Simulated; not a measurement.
# Cs2MoCl6Nd, a composed functional: a self-consistent calculation at fixed positions

Program: an electronic-structure code (development build), plane waves with its own PAW datasets. The cell is a known structure type with other elements put in, at an estimated volume. It was generated, and needn't be a real material.

## Input

Lengths are in Å, energies in eV and positions fractional. Keys for the starting density, mixing and convergence are left out.

```yaml
crystal:
  lattice:
    - [0.0, 5.329327, 5.329327]
    - [5.329327, 0.0, 5.329327]
    - [5.329327, 5.329327, 0.0]
  atoms:
    - { symbol: Cs, position: [0.75, 0.75, 0.75] }
    - { symbol: Cs, position: [0.25, 0.25, 0.25] }
    - { symbol: Mo, position: [0.5, 0.5, 0.5] }
    - { symbol: Cl, position: [0.26496, 0.73504, 0.73504] }
    - { symbol: Cl, position: [0.73504, 0.26496, 0.73504] }
    - { symbol: Cl, position: [0.73504, 0.26496, 0.26496] }
    - { symbol: Cl, position: [0.26496, 0.73504, 0.26496] }
    - { symbol: Cl, position: [0.73504, 0.73504, 0.26496] }
    - { symbol: Cl, position: [0.26496, 0.26496, 0.73504] }
    - { symbol: Nd, position: [0.0, 0.0, 0.0] }
kpoints:
  mp_grid: { grid: [3, 3, 3], shift: [0.0, 0.0, 0.0] }
magnetization:
  spin_polarized: false
scf:
  occupations: { method: fermi_dirac }
  lower_state_search: "off"
hamiltonian:
  pseudopotentials: { kind: paw }
  xc: { exchange: { pbe: 0.17, slater: 0.83 }, correlation: lyp }
basis:
  ecutwfc: 420
```

## Result

- Free energy: -29117.0175 eV per cell, -2911.7018 eV per atom (its zero depends on the PAW datasets)
- Energy extrapolated to zero smearing: -29116.6008 eV per cell
- Valence electrons: 88
- k-points at the start of the run: 4
- Spin: not polarised

Electrons near each atom are the smooth valence density's integral over a sphere (radii in Å: Cs 1.40, Mo 1.40, Cl 1.28, Nd 1.40). The spheres may overlap, only waves up to 11 Å⁻¹ are summed, and the values aren't ionic charges.

| Atom | Electrons |
|---|---|
| Cs 1 | 6.63 |
| Cs 2 | 6.63 |
| Mo 3 | 12.54 |
| Cl 4 | 6.20 |
| Cl 5 | 6.20 |
| Cl 6 | 6.20 |
| Cl 7 | 6.20 |
| Cl 8 | 6.20 |
| Cl 9 | 6.20 |
| Nd 10 | 11.51 |

Long-wave Fourier components of the smooth valence density, as its integral over the cell times exp(-iG·r), in electrons:

| h k l | d, Å | Re | Im |
|---|---|---|---|
| 0 0 1 | 6.154 | -4.07 | 0.00 |
| 0 1 0 | 6.154 | -4.07 | 0.00 |
| 1 0 0 | 6.154 | -4.07 | 0.00 |
| 1 1 1 | 6.154 | -4.07 | 0.00 |
| 0 1 1 | 5.329 | 21.2 | 0.00 |
| 1 0 1 | 5.329 | 21.2 | 0.00 |
| 1 1 0 | 5.329 | 21.2 | 0.00 |
| 0 1 -1 | 3.768 | 17.5 | 0.00 |
| 1 0 -1 | 3.768 | 17.5 | 0.00 |
| 1 1 2 | 3.768 | 17.5 | 0.00 |
| 1 -1 0 | 3.768 | 17.5 | 0.00 |
| 1 2 1 | 3.768 | 17.5 | 0.00 |
| 2 1 1 | 3.768 | 17.5 | 0.00 |
| 0 1 2 | 3.214 | -0.39 | 0.00 |

This state isn't known to be the ground state.
